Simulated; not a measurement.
# Ba2Fe2P2F2, PBE: a self-consistent calculation at fixed positions

Program: an electronic-structure code (development build), plane waves with its own PAW datasets. The cell is a known structure type with other elements put in, at an estimated volume. It was generated, and needn't be a real material.

## Input

Lengths are in Å, energies in eV and positions fractional. Keys for the starting density, mixing and convergence are left out.

```yaml
crystal:
  lattice:
    - [4.143125, 0.0, 0.0]
    - [0.0, 4.143125, 0.0]
    - [0.0, 0.0, 9.427361]
  atoms:
    - { symbol: Ba, position: [0.25, 0.25, 0.33177] }
    - { symbol: Ba, position: [0.75, 0.75, 0.66823] }
    - { symbol: Fe, position: [0.25, 0.75, 0.0], spin: 4, spin_axis: [1.0, 0.0, 0.0] }
    - { symbol: Fe, position: [0.75, 0.25, 0.0], spin: 4, spin_axis: [-0.5, 0.86602, 0.0] }
    - { symbol: P, position: [0.75, 0.75, 0.1491] }
    - { symbol: P, position: [0.25, 0.25, 0.8509] }
    - { symbol: F, position: [0.25, 0.75, 0.5] }
    - { symbol: F, position: [0.75, 0.25, 0.5] }
kpoints:
  mp_grid: { grid: [4, 4, 2], shift: [0.0, 0.0, 0.0] }
magnetization:
  noncollinear: true
  spin_orbit: false
scf:
  occupations: { method: fermi_dirac }
hamiltonian:
  pseudopotentials: { kind: paw }
  xc: pbe
basis:
  ecutwfc: 420
```

## Result

- Free energy: -23996.8686 eV per cell, -2999.6086 eV per atom (its zero depends on the PAW datasets)
- Energy extrapolated to zero smearing: -23996.7796 eV per cell
- Valence electrons: 76
- k-points at the start of the run: 12
- Spin: spinor wavefunctions
- Total spin moment of the cell: about (0.0, 0.0, 0.0) μB

Electrons near each atom are the smooth valence density's integral over a sphere (radii in Å: Ba 1.40, Fe 1.40, P 1.39, F 0.96). The spheres may overlap, only waves up to 11 Å⁻¹ are summed, and the values aren't ionic charges. The spin moments are the program's own, under a smooth weight round each atom that overlaps its neighbours', so an atom can show some of a neighbour's spin and they needn't add up to the total.

| Atom | Electrons | Spin moment (x, y, z), μB |
|---|---|---|
| Ba 1 | 7.39 | 0.00, 0.00, 0.00 |
| Ba 2 | 7.39 | 0.00, 0.00, 0.00 |
| Fe 3 | 15.38 | 2.12, -1.22, 0.00 |
| Fe 4 | 15.38 | -2.12, 1.23, 0.00 |
| P 5 | 4.53 | 0.00, 0.00, 0.00 |
| P 6 | 4.53 | 0.00, 0.00, 0.00 |
| F 7 | 6.71 | 0.00, 0.00, 0.00 |
| F 8 | 6.71 | 0.00, 0.00, 0.00 |

Long-wave Fourier components of the smooth valence density, as its integral over the cell times exp(-iG·r), in electrons:

| h k l | d, Å | Re | Im |
|---|---|---|---|
| 0 0 1 | 9.427 | 13.8 | 0.00 |
| 0 0 2 | 4.714 | 31.9 | 0.00 |
| 0 1 1 | 3.793 | -4.18 | 0.00 |
| 0 1 -1 | 3.793 | 4.18 | 0.00 |
| 1 0 1 | 3.793 | -4.18 | 0.00 |
| 1 0 -1 | 3.793 | 4.18 | 0.00 |
| 0 0 3 | 3.143 | 15.6 | 0.00 |
| 0 1 2 | 3.112 | 9.97 | 0.00 |
| 0 1 -2 | 3.112 | -9.97 | 0.00 |
| 1 0 2 | 3.112 | 9.97 | 0.00 |
| 1 0 -2 | 3.112 | -9.97 | 0.00 |
| 1 1 0 | 2.930 | 23.4 | 0.00 |
| 1 -1 0 | 2.930 | -23.4 | 0.00 |
| 1 1 1 | 2.798 | 12.4 | 0.00 |

This state isn't known to be the ground state.
